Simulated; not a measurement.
# RuTlO2, a composed functional: a self-consistent calculation at fixed positions

Program: an electronic-structure code (development build), plane waves with its own PAW datasets. The cell is a known structure type with other elements put in, at an estimated volume. It was generated, and needn't be a real material.

## Input

Lengths are in Å, energies in eV and positions fractional. Keys for the starting density, mixing and convergence are left out.

```yaml
crystal:
  lattice:
    - [1.575849, 2.72945, 0.0]
    - [-1.575849, 2.72945, 0.0]
    - [0.0, -1.81963, 5.740417]
  atoms:
    - { symbol: Ru, position: [0.5, 0.5, 0.5], spin: 2.0 }
    - { symbol: Tl, position: [0.0, 0.0, 0.0] }
    - { symbol: O, position: [0.235, 0.235, 0.705] }
    - { symbol: O, position: [0.765, 0.765, 0.295] }
kpoints:
  mp_grid: { grid: [7, 7, 3], shift: [0, 0, 0] }
magnetization:
  spin_polarized: true
scf:
  occupations: { method: fermi_dirac, width: 0.1282 }
hamiltonian:
  pseudopotentials: { kind: paw }
  xc:
    exchange: pbe
    correlation: pbe
    exx: [{ coeff: 0.361, omega: 0.917 }, { coeff: 0.068 }]
basis:
  ecutwfc: 420
```

## Result

- Free energy: -18459.3276 eV per cell, -4614.8319 eV per atom (its zero depends on the PAW datasets)
- Energy extrapolated to zero smearing: -18459.3153 eV per cell
- Valence electrons: 41
- k-points at the start of the run: 44
- Spin: collinear
- Total spin moment of the cell: about 1.0 μB

Electrons near each atom are the smooth valence density's integral over a sphere (radii in Å: Ru 1.40, Tl 1.40, O 0.95). The spheres may overlap, only waves up to 11 Å⁻¹ are summed, and the values aren't ionic charges. The spin moments are the program's own, from other spheres that don't overlap.

| Atom | Electrons | Spin moment, μB |
|---|---|---|
| Ru 1 | 15.03 | 0.71 |
| Tl 2 | 11.38 | 0.00 |
| O 3 | 5.67 | 0.05 |
| O 4 | 5.67 | 0.05 |

Long-wave Fourier components of the smooth valence density, as its integral over the cell times exp(-iG·r), in electrons:

| h k l | d, Å | Re | Im |
|---|---|---|---|
| 0 0 1 | 5.740 | -6.10 | 0.00 |
| 0 0 2 | 2.870 | 8.53 | 0.00 |
| 0 1 0 | 2.696 | -1.67 | 0.00 |
| 1 1 -1 | 2.696 | -1.67 | 0.00 |
| 1 0 0 | 2.696 | -1.67 | 0.00 |
| 0 1 -1 | 2.602 | 6.29 | 0.00 |
| 1 1 0 | 2.602 | 6.29 | 0.00 |
| 1 0 -1 | 2.602 | 6.29 | 0.00 |
| 0 1 1 | 2.305 | 18.8 | 0.00 |
| 1 1 -2 | 2.305 | 18.8 | 0.00 |
| 1 0 1 | 2.305 | 18.8 | 0.00 |
| 0 1 -2 | 2.139 | 0.77 | 0.00 |
| 1 0 -2 | 2.139 | 0.77 | 0.00 |
| 1 1 1 | 2.139 | 0.77 | 0.00 |

This state isn't known to be the ground state.
